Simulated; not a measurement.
# Ni5Sm, r2SCAN +U: a self-consistent calculation at fixed positions

Program: an electronic-structure code (development build), plane waves with its own PAW datasets. The cell is a known structure type with other elements put in, at an estimated volume. It was generated, and needn't be a real material.

## Input

Lengths are in Å, energies in eV and positions fractional. Keys for the starting density, mixing and convergence are left out.

```yaml
crystal:
  lattice:
    - [2.51270216, 4.35212431, 0.0]
    - [-2.51270216, 4.35212431, 0.0]
    - [0.0, 0.0, 4.01547059]
  atoms:
    - { symbol: Ni, position: [0.5, 0.5, 0.5], spin: 2.0 }
    - { symbol: Ni, position: [0.5, 0.0, 0.5], spin: 2.0 }
    - { symbol: Ni, position: [0.0, 0.5, 0.5], spin: 2.0 }
    - { symbol: Sm, position: [0.0, 0.0, 0.0], spin: 5.0 }
    - { symbol: Ni, position: [0.3333, 0.3334, 0.0], spin: 2.0 }
    - { symbol: Ni, position: [0.6666, 0.6667, 0.0], spin: 2.0 }
kpoints:
  mp_grid: { grid: [4, 4, 5], shift: [0.0, 0.0, 0.0] }
magnetization:
  spin_polarized: true
scf:
  occupations: { method: fermi_dirac }
  lower_state_search: full
hamiltonian:
  pseudopotentials: { kind: paw }
  xc: r2scan
  hubbard:
    projectors: all-electron-ortho-atomic
    sites:
      - { species: Ni, l: d, u_eff: 2.77 }
      - { species: Sm, l: f, u_eff: 6.06 }
basis:
  ecutwfc: 500
```

## Result

- Free energy: -37478.8203 eV per cell, -6246.4700 eV per atom (its zero depends on the PAW datasets)
- Energy extrapolated to zero smearing: -37478.7869 eV per cell
- Valence electrons: 106
- k-points at the start of the run: 42 (the crystal's symmetry wasn't imposed)
- Spin: collinear
- Total spin moment of the cell: about 2.7 μB

Electrons near each atom are the smooth valence density's integral over a sphere (radii in Å: Ni 1.38, Sm 1.40). The spheres may overlap, only waves up to 11 Å⁻¹ are summed, and the values aren't ionic charges. The spin moments are the program's own, from other spheres that don't overlap.

| Atom | Electrons | Spin moment, μB |
|---|---|---|
| Ni 1 | 17.75 | -0.94 |
| Ni 2 | 17.82 | -0.68 |
| Ni 3 | 17.80 | -0.78 |
| Sm 4 | 13.55 | 5.20 |
| Ni 5 | 17.83 | -0.43 |
| Ni 6 | 17.83 | -0.43 |

Long-wave Fourier components of the smooth valence density, as its integral over the cell times exp(-iG·r), in electrons:

| h k l | d, Å | Re | Im |
|---|---|---|---|
| 1 0 0 | 4.352 | -19.9 | 0.00 |
| 0 1 0 | 4.352 | -19.9 | 0.00 |
| 1 1 0 | 4.352 | -20.0 | 0.00 |
| 0 0 1 | 4.016 | -4.27 | 0.00 |
| 1 0 1 | 2.951 | 8.32 | 0.00 |
| 1 0 -1 | 2.951 | 8.32 | 0.00 |
| 0 1 1 | 2.951 | 8.33 | 0.00 |
| 0 1 -1 | 2.951 | 8.32 | 0.00 |
| 1 1 1 | 2.951 | 8.41 | 0.00 |
| 1 1 -1 | 2.951 | 8.41 | 0.00 |
| 1 -1 0 | 2.513 | 19.3 | 0.02 |
| 1 2 0 | 2.513 | 19.3 | -0.01 |
| 2 1 0 | 2.513 | 19.4 | 0.01 |
| 2 0 0 | 2.176 | 28.1 | -0.01 |

This state isn't known to be the ground state. An open f shell has many self-consistent states, and a run often ends in a higher one.
